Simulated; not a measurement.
# Sb3Ti2Cd, PBE: a self-consistent calculation at fixed positions

Program: an electronic-structure code (development build), plane waves with its own PAW datasets. The cell is a known structure type with other elements put in, at an estimated volume. It was generated, and needn't be a real material.

## Input

Lengths are in Å, energies in eV and positions fractional. Keys for the starting density, mixing and convergence are left out.

```yaml
crystal:
  lattice:
    - [4.06303, 0.0, 0.0]
    - [0.0, 4.06303, 0.0]
    - [0.0, 0.0, 8.951237]
  atoms:
    - { symbol: Sb, position: [0.0, 0.5, 0.3835] }
    - { symbol: Sb, position: [0.5, 0.0, 0.6165] }
    - { symbol: Ti, position: [0.0, 0.5, 0.7315] }
    - { symbol: Ti, position: [0.5, 0.0, 0.2685] }
    - { symbol: Sb, position: [0.5, 0.5, 0.0] }
    - { symbol: Cd, position: [0.0, 0.0, 0.0] }
kpoints:
  mp_grid: { grid: [5, 5, 2], shift: [0.0, 0.0, 0.0] }
magnetization:
  spin_polarized: false
scf:
  occupations: { method: fermi_dirac }
  lower_state_search: "off"
hamiltonian:
  pseudopotentials: { kind: paw }
  xc: pbe
basis:
  ecutwfc: 420
```

## Result

- Free energy: -32708.2285 eV per cell, -5451.3714 eV per atom (its zero depends on the PAW datasets)
- Energy extrapolated to zero smearing: -32708.1344 eV per cell
- Valence electrons: 89
- k-points at the start of the run: 12
- Spin: not polarised

Electrons near each atom are the smooth valence density's integral over a sphere (radii in Å: Sb 1.40, Ti 1.40, Cd 1.40). The spheres may overlap, only waves up to 11 Å⁻¹ are summed, and the values aren't ionic charges.

| Atom | Electrons |
|---|---|
| Sb 1 | 13.03 |
| Sb 2 | 13.03 |
| Ti 3 | 10.55 |
| Ti 4 | 10.55 |
| Sb 5 | 13.14 |
| Cd 6 | 18.83 |

Long-wave Fourier components of the smooth valence density, as its integral over the cell times exp(-iG·r), in electrons:

| h k l | d, Å | Re | Im |
|---|---|---|---|
| 0 0 1 | 8.951 | 9.54 | 0.00 |
| 0 0 2 | 4.476 | 12.3 | 0.00 |
| 0 1 0 | 4.063 | 4.89 | 0.00 |
| 1 0 0 | 4.063 | 4.89 | 0.00 |
| 0 1 1 | 3.700 | 4.83 | -2.77 |
| 0 1 -1 | 3.700 | 4.83 | 2.77 |
| 1 0 1 | 3.700 | 4.83 | 2.77 |
| 1 0 -1 | 3.700 | 4.83 | -2.77 |
| 0 1 2 | 3.008 | 4.57 | -14.3 |
| 0 1 -2 | 3.008 | 4.57 | 14.3 |
| 1 0 2 | 3.008 | 4.57 | 14.3 |
| 1 0 -2 | 3.008 | 4.57 | -14.3 |
| 0 0 3 | 2.984 | 37.5 | 0.00 |
| 1 1 0 | 2.873 | -9.36 | 0.00 |

This state isn't known to be the ground state.
